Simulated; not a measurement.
# Sn2CdTe4, r2SCAN: a self-consistent calculation at fixed positions

Program: an electronic-structure code (development build), plane waves with its own PAW datasets. The cell is a known structure type with other elements put in, then strained and with its atoms displaced. It was generated, and needn't be a real material.

## Input

Lengths are in Å, energies in eV and positions fractional. Keys for the starting density, mixing and convergence are left out.

```yaml
crystal:
  lattice:
    - [0.001994, 5.996133, 0.001077]
    - [5.989504, 0.001994, 0.002166]
    - [2.993584, 2.997986, -5.991281]
  atoms:
    - { symbol: Sn, position: [0.727152, 0.241146, 0.504702] }
    - { symbol: Cd, position: [0.019134, 0.029635, 0.985043] }
    - { symbol: Te, position: [0.382347, 0.419827, 0.713679] }
    - { symbol: Te, position: [0.598122, 0.109236, 0.266082] }
    - { symbol: Te, position: [0.901457, 0.882073, 0.71421] }
    - { symbol: Te, position: [0.130034, 0.61229, 0.279782] }
    - { symbol: Sn, position: [0.500194, 0.547533, 0.011478] }
kpoints:
  mp_grid: { grid: [4, 4, 3], shift: [0.0, 0.5, 0.0] }
magnetization:
  spin_polarized: false
scf:
  occupations: { method: fermi_dirac }
  lower_state_search: "off"
hamiltonian:
  pseudopotentials: { kind: paw }
  xc: r2scan
basis:
  ecutwfc: 500
```

## Result

- Free energy: -48322.5698 eV per cell, -6903.2243 eV per atom (its zero depends on the PAW datasets)
- Energy extrapolated to zero smearing: -48322.4898 eV per cell
- Valence electrons: 112
- k-points at the start of the run: 24
- Spin: not polarised

Electrons near each atom are the smooth valence density's integral over a sphere (radii in Å: Sn 1.40, Cd 1.40, Te 1.40). The spheres may overlap, only waves up to 11 Å⁻¹ are summed, and the values aren't ionic charges.

| Atom | Electrons |
|---|---|
| Sn 1 | 12.58 |
| Cd 2 | 18.84 |
| Te 3 | 14.28 |
| Te 4 | 14.28 |
| Te 5 | 14.31 |
| Te 6 | 14.34 |
| Sn 7 | 12.52 |

Long-wave Fourier components of the smooth valence density, as its integral over the cell times exp(-iG·r), in electrons:

| h k l | d, Å | Re | Im |
|---|---|---|---|
| 0 0 1 | 5.993 | 7.57 | 0.77 |
| 1 0 0 | 5.363 | 3.43 | 5.92 |
| 1 0 1 | 5.362 | 5.78 | -6.76 |
| 0 1 0 | 5.359 | 5.08 | -8.49 |
| 0 1 1 | 5.356 | 5.24 | 10.5 |
| 1 1 1 | 4.239 | 14.9 | -7.50 |
| 1 -1 0 | 4.236 | 15.3 | 5.00 |
| 1 1 0 | 3.462 | 33.9 | 35.7 |
| 1 -1 1 | 3.460 | 30.0 | 45.5 |
| 1 1 2 | 3.459 | 32.9 | -45.6 |
| 1 -1 -1 | 3.459 | 31.2 | -37.5 |
| 1 0 -1 | 3.325 | 6.68 | -13.4 |
| 0 1 -1 | 3.325 | 7.24 | 7.31 |
| 1 0 2 | 3.324 | 6.82 | 13.5 |

This state isn't known to be the ground state.
